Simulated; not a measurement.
# Yb2Co4, PBE: a self-consistent calculation at fixed positions

Program: an electronic-structure code (development build), plane waves with its own PAW datasets. The cell is disordered. It was generated, and needn't be a real material.

## Input

Lengths are in Å, energies in eV and positions fractional. Keys for the starting density, mixing and convergence are left out.

```yaml
crystal:
  lattice:
    - [4.011199, -0.153832, 0.796924]
    - [-0.732275, 5.203527, -0.083211]
    - [0.424923, -1.464722, 4.909439]
  atoms:
    - { symbol: Yb, position: [0.448892, 0.904387, 0.625657] }
    - { symbol: Yb, position: [0.476796, 0.551067, 0.98495] }
    - { symbol: Co, position: [0.026274, 0.143916, 0.106107] }
    - { symbol: Co, position: [0.997567, 0.252809, 0.705152] }
    - { symbol: Co, position: [0.917759, 0.559862, 0.490559] }
    - { symbol: Co, position: [0.471886, 0.249714, 0.33098] }
kpoints:
  mp_grid: { grid: [5, 4, 4], shift: [0.0, 0.0, 0.5] }
magnetization:
  spin_polarized: false
scf:
  occupations: { method: fermi_dirac }
  lower_state_search: "off"
hamiltonian:
  pseudopotentials: { kind: paw }
  xc: pbe
basis:
  ecutwfc: 420
```

## Result

- Free energy: -48091.9466 eV per cell, -8015.3244 eV per atom (its zero depends on the PAW datasets)
- Energy extrapolated to zero smearing: -48091.6424 eV per cell
- Valence electrons: 116
- k-points at the start of the run: 40
- Spin: not polarised

Electrons near each atom are the smooth valence density's integral over a sphere (radii in Å: Yb 1.40, Co 1.39). The spheres may overlap, only waves up to 11 Å⁻¹ are summed, and the values aren't ionic charges.

| Atom | Electrons |
|---|---|
| Yb 1 | 22.33 |
| Yb 2 | 22.25 |
| Co 3 | 16.74 |
| Co 4 | 16.84 |
| Co 5 | 16.75 |
| Co 6 | 16.83 |

Long-wave Fourier components of the smooth valence density, as the integral over the cell of the density times exp(-iG·r), in electrons:

| h k l | d, Å | Re | Im |
|---|---|---|---|
| 0 1 0 | 4.974 | -7.50 | -18.6 |
| 0 0 1 | 4.749 | -8.75 | 7.45 |
| 0 1 -1 | 4.032 | 4.81 | -9.27 |
| 1 0 0 | 3.912 | -9.92 | -6.28 |
| 1 0 1 | 3.450 | -3.20 | -3.90 |
| 1 -1 1 | 3.316 | 18.8 | 6.04 |
| 1 -1 0 | 3.236 | 2.19 | 11.2 |
| 0 1 1 | 3.043 | -19.2 | -0.41 |
| 1 1 0 | 2.936 | -2.49 | -28.6 |
| 1 0 -1 | 2.718 | -4.28 | -7.28 |
| 1 1 1 | 2.516 | 59.9 | -8.76 |
| 0 2 -1 | 2.504 | 22.5 | -24.2 |
| 0 2 0 | 2.487 | -0.05 | -13.4 |
| 1 1 -1 | 2.479 | 13.8 | 3.04 |

This state isn't known to be the ground state. Spin polarisation was switched off, and a magnetic state may lie much lower.
